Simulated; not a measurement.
# Co4Cl8, PBE: a self-consistent calculation at fixed positions

Program: an electronic-structure code (development build), plane waves with its own PAW datasets. The cell is strained, with displaced atoms. It was generated, and needn't be a real material.

## Input

Lengths are in Å, energies in eV and positions fractional. Keys for the starting density, mixing and convergence are left out.

```yaml
crystal:
  lattice:
    - [5.407672, 2.928829, 0.134128]
    - [-3.662765, 5.957511, 0.038637]
    - [-1.722861, 1.09214, 5.919723]
  atoms:
    - { symbol: Co, position: [0.980908, 0.958252, 0.026668] }
    - { symbol: Co, position: [0.929582, 0.51608, 0.003341] }
    - { symbol: Co, position: [0.508497, 0.761866, 0.004372] }
    - { symbol: Co, position: [0.463926, 0.236462, 0.009077] }
    - { symbol: Cl, position: [0.14148, 0.320603, 0.762352] }
    - { symbol: Cl, position: [0.144135, 0.851048, 0.704402] }
    - { symbol: Cl, position: [0.583718, 0.082497, 0.722629] }
    - { symbol: Cl, position: [0.610925, 0.580155, 0.752388] }
    - { symbol: Cl, position: [0.400679, 0.436423, 0.244909] }
    - { symbol: Cl, position: [0.386297, 0.906277, 0.311491] }
    - { symbol: Cl, position: [0.872166, 0.188267, 0.271236] }
    - { symbol: Cl, position: [0.897692, 0.673694, 0.266256] }
kpoints:
  mp_grid: { grid: [3, 3, 3], shift: [0.0, 0.0, 0.0] }
magnetization:
  spin_polarized: false
scf:
  occupations: { method: fermi_dirac }
  lower_state_search: "off"
hamiltonian:
  pseudopotentials: { kind: paw }
  xc: pbe
basis:
  ecutwfc: 420
```

## Result

- Free energy: -29140.9175 eV per cell, -2428.4098 eV per atom (its zero depends on the PAW datasets)
- Energy extrapolated to zero smearing: -29140.5035 eV per cell
- Valence electrons: 124
- k-points at the start of the run: 14
- Spin: not polarised

Electrons near each atom are the smooth valence density's integral over a sphere (radii in Å: Co 1.39, Cl 1.28). The spheres may overlap, only waves up to 11 Å⁻¹ are summed, and the values aren't ionic charges.

| Atom | Electrons |
|---|---|
| Co 1 | 16.07 |
| Co 2 | 16.20 |
| Co 3 | 16.08 |
| Co 4 | 16.12 |
| Cl 5 | 6.13 |
| Cl 6 | 6.08 |
| Cl 7 | 6.11 |
| Cl 8 | 6.16 |
| Cl 9 | 6.15 |
| Cl 10 | 6.09 |
| Cl 11 | 6.10 |
| Cl 12 | 6.23 |

Long-wave Fourier components of the smooth valence density, as its integral over the cell times exp(-iG·r), in electrons:

| h k l | d, Å | Re | Im |
|---|---|---|---|
| 0 1 0 | 6.675 | 2.01 | 5.75 |
| 1 0 0 | 6.092 | -3.88 | 3.75 |
| 0 0 1 | 5.928 | 56.0 | -3.98 |
| 0 1 1 | 5.266 | -0.78 | 3.02 |
| 1 0 -1 | 4.549 | -3.73 | 9.62 |
| 1 -1 0 | 4.532 | 3.12 | -10.6 |
| 1 1 0 | 4.468 | -5.59 | -1.66 |
| 1 -1 -1 | 4.255 | 6.75 | -6.95 |
| 1 0 1 | 4.000 | 1.87 | 2.94 |
| 0 1 -1 | 3.900 | -2.94 | 3.61 |
| 1 1 1 | 3.758 | -4.70 | -2.78 |
| 1 1 -1 | 3.404 | -9.13 | 4.04 |
| 0 2 1 | 3.361 | -0.60 | 3.01 |
| 0 2 0 | 3.338 | -2.10 | 4.31 |

This state isn't known to be the ground state.
